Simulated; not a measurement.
# IHgN3O6, r2SCAN +U: a self-consistent calculation at fixed positions

Program: an electronic-structure code (development build), plane waves with its own PAW datasets. The cell is a known structure type with other elements put in, at an estimated volume. It was generated, and needn't be a real material.

## Input

Lengths are in Å, energies in eV and positions fractional. Keys for the starting density, mixing and convergence are left out.

```yaml
crystal:
  lattice:
    - [5.474991, 0.0, 0.0]
    - [0.0, 5.474991, 0.0]
    - [0.0, 0.0, 5.474991]
  atoms:
    - { symbol: I, position: [0.0, 0.0, 0.0] }
    - { symbol: Hg, position: [0.5, 0.5, 0.5] }
    - { symbol: "N", position: [0.0, 0.5, 0.5] }
    - { symbol: "N", position: [0.5, 0.0, 0.5] }
    - { symbol: "N", position: [0.5, 0.5, 0.0] }
    - { symbol: O, position: [0.0, 0.24, 0.5] }
    - { symbol: O, position: [0.0, 0.76, 0.5] }
    - { symbol: O, position: [0.5, 0.0, 0.24] }
    - { symbol: O, position: [0.5, 0.0, 0.76] }
    - { symbol: O, position: [0.24, 0.5, 0.0] }
    - { symbol: O, position: [0.76, 0.5, 0.0] }
kpoints:
  mp_grid: { grid: [4, 4, 4], shift: [0.5, 0.5, 0.5] }
magnetization:
  spin_polarized: false
scf:
  occupations: { method: fermi_dirac }
  lower_state_search: "off"
hamiltonian:
  pseudopotentials: { kind: paw }
  xc: r2scan
  hubbard:
    projectors: all-electron-ortho-atomic
    sites:
      - { species: Hg, l: d, u_eff: 4.15 }
      - { species: O, l: p, u_eff: 2.44 }
basis:
  ecutwfc: 500
```

## Result

- Free energy: -25884.2178 eV per cell, -2353.1107 eV per atom (its zero depends on the PAW datasets)
- Energy extrapolated to zero smearing: -25884.0589 eV per cell
- Valence electrons: 88
- k-points at the start of the run: 4
- Spin: not polarised

Electrons near each atom are the smooth valence density's integral over a sphere (radii in Å: I 1.40, Hg 1.40, N 1.02, O 0.95). The spheres may overlap, only waves up to 11 Å⁻¹ are summed, and the values aren't ionic charges.

| Atom | Electrons |
|---|---|
| I 1 | 14.85 |
| Hg 2 | 18.43 |
| N 3 | 4.93 |
| N 4 | 4.93 |
| N 5 | 4.93 |
| O 6 | 5.50 |
| O 7 | 5.50 |
| O 8 | 5.50 |
| O 9 | 5.50 |
| O 10 | 5.50 |
| O 11 | 5.50 |

Eigenvalues of the Hubbard occupation matrices (for one spin):

- Hg 2 5d: 0.99 0.99 1.00 1.00 1.00
- O 6 2p: 0.49 0.80 0.88
- O 7 2p: 0.49 0.80 0.88
- O 8 2p: 0.49 0.80 0.88
- O 9 2p: 0.49 0.80 0.88
- O 10 2p: 0.49 0.80 0.88
- O 11 2p: 0.49 0.80 0.88

Long-wave Fourier components of the smooth valence density, as its integral over the cell times exp(-iG·r), in electrons:

| h k l | d, Å | Re | Im |
|---|---|---|---|
| 0 0 1 | 5.475 | -6.40 | 0.00 |
| 0 1 0 | 5.475 | -6.40 | 0.00 |
| 1 0 0 | 5.475 | -6.40 | 0.00 |
| 0 1 1 | 3.871 | 13.5 | 0.00 |
| 0 1 -1 | 3.871 | 13.5 | 0.00 |
| 1 0 1 | 3.871 | 13.5 | 0.00 |
| 1 0 -1 | 3.871 | 13.5 | 0.00 |
| 1 1 0 | 3.871 | 13.5 | 0.00 |
| 1 -1 0 | 3.871 | 13.5 | 0.00 |
| 1 1 1 | 3.161 | 5.35 | 0.00 |
| 1 1 -1 | 3.161 | 5.35 | 0.00 |
| 1 -1 1 | 3.161 | 5.35 | 0.00 |
| 1 -1 -1 | 3.161 | 5.35 | 0.00 |
| 0 0 2 | 2.737 | 37.0 | 0.00 |

This state isn't known to be the ground state.
